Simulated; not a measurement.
# La6Mg6, PBE: a self-consistent calculation at fixed positions

Program: an electronic-structure code (development build), plane waves with its own PAW datasets. The cell is a slab in vacuum. It was generated, and needn't be a real material.

## Input

Lengths are in Å, energies in eV and positions fractional. Keys for the starting density, mixing and convergence are left out.

```yaml
crystal:
  lattice:
    - [3.923516, 0.0, 0.0]
    - [0.002157, -3.923275, 0.0]
    - [0.0, 0.0, 32.379944]
  atoms:
    - { symbol: La, position: [0.004132, 0.006179, 0.03372] }
    - { symbol: La, position: [0.993758, 0.026528, 0.148791] }
    - { symbol: La, position: [0.044946, 0.997062, 0.273645] }
    - { symbol: La, position: [0.030714, 0.991329, 0.394186] }
    - { symbol: La, position: [0.964999, 0.987234, 0.517682] }
    - { symbol: La, position: [0.993242, 0.017856, 0.640129] }
    - { symbol: Mg, position: [0.545597, 0.452031, 0.089221] }
    - { symbol: Mg, position: [0.496642, 0.491409, 0.211271] }
    - { symbol: Mg, position: [0.532514, 0.483333, 0.337702] }
    - { symbol: Mg, position: [0.53405, 0.477749, 0.454051] }
    - { symbol: Mg, position: [0.546179, 0.496682, 0.572563] }
    - { symbol: Mg, position: [0.495538, 0.463049, 0.693077] }
kpoints:
  mp_grid: { grid: [5, 5, 1], shift: [0.5, 0.5, 0.0] }
magnetization:
  spin_polarized: false
scf:
  occupations: { method: fermi_dirac }
  lower_state_search: "off"
hamiltonian:
  pseudopotentials: { kind: paw }
  xc: pbe
basis:
  ecutwfc: 420
```

## Result

- Free energy: -49042.6621 eV per cell, -4086.8885 eV per atom (its zero depends on the PAW datasets)
- Energy extrapolated to zero smearing: -49042.4228 eV per cell
- Valence electrons: 126
- k-points at the start of the run: 13
- Spin: not polarised

Electrons near each atom are the smooth valence density's integral over a sphere (radii in Å: La 1.40, Mg 1.40). The spheres may overlap, only waves up to 11 Å⁻¹ are summed, and the values aren't ionic charges.

| Atom | Electrons |
|---|---|
| La 1 | 8.21 |
| La 2 | 8.23 |
| La 3 | 8.20 |
| La 4 | 8.24 |
| La 5 | 8.24 |
| La 6 | 8.23 |
| Mg 7 | 9.00 |
| Mg 8 | 8.91 |
| Mg 9 | 8.94 |
| Mg 10 | 8.93 |
| Mg 11 | 8.95 |
| Mg 12 | 8.86 |

Long-wave Fourier components of the smooth valence density, as its integral over the cell times exp(-iG·r), in electrons:

| h k l | d, Å | Re | Im |
|---|---|---|---|
| 0 0 1 | 32.380 | -27.2 | -31.5 |
| 0 0 2 | 16.190 | 5.19 | -27.4 |
| 0 0 3 | 10.793 | 8.71 | -7.03 |
| 0 0 4 | 8.095 | -5.78 | -1.69 |
| 0 0 5 | 6.476 | -5.79 | -9.26 |
| 0 0 6 | 5.397 | 2.94 | -11.1 |
| 0 0 7 | 4.626 | -1.15 | 2.87 |
| 0 0 8 | 4.048 | -12.2 | 3.94 |
| 1 0 0 | 3.924 | -12.4 | 6.34 |
| 0 1 0 | 3.923 | -12.4 | -7.69 |
| 1 0 1 | 3.895 | 6.75 | -2.72 |
| 1 0 -1 | 3.895 | 7.47 | -3.03 |
| 0 1 1 | 3.895 | 6.25 | -0.84 |
| 0 1 -1 | 3.895 | 8.29 | -0.99 |

This state isn't known to be the ground state.
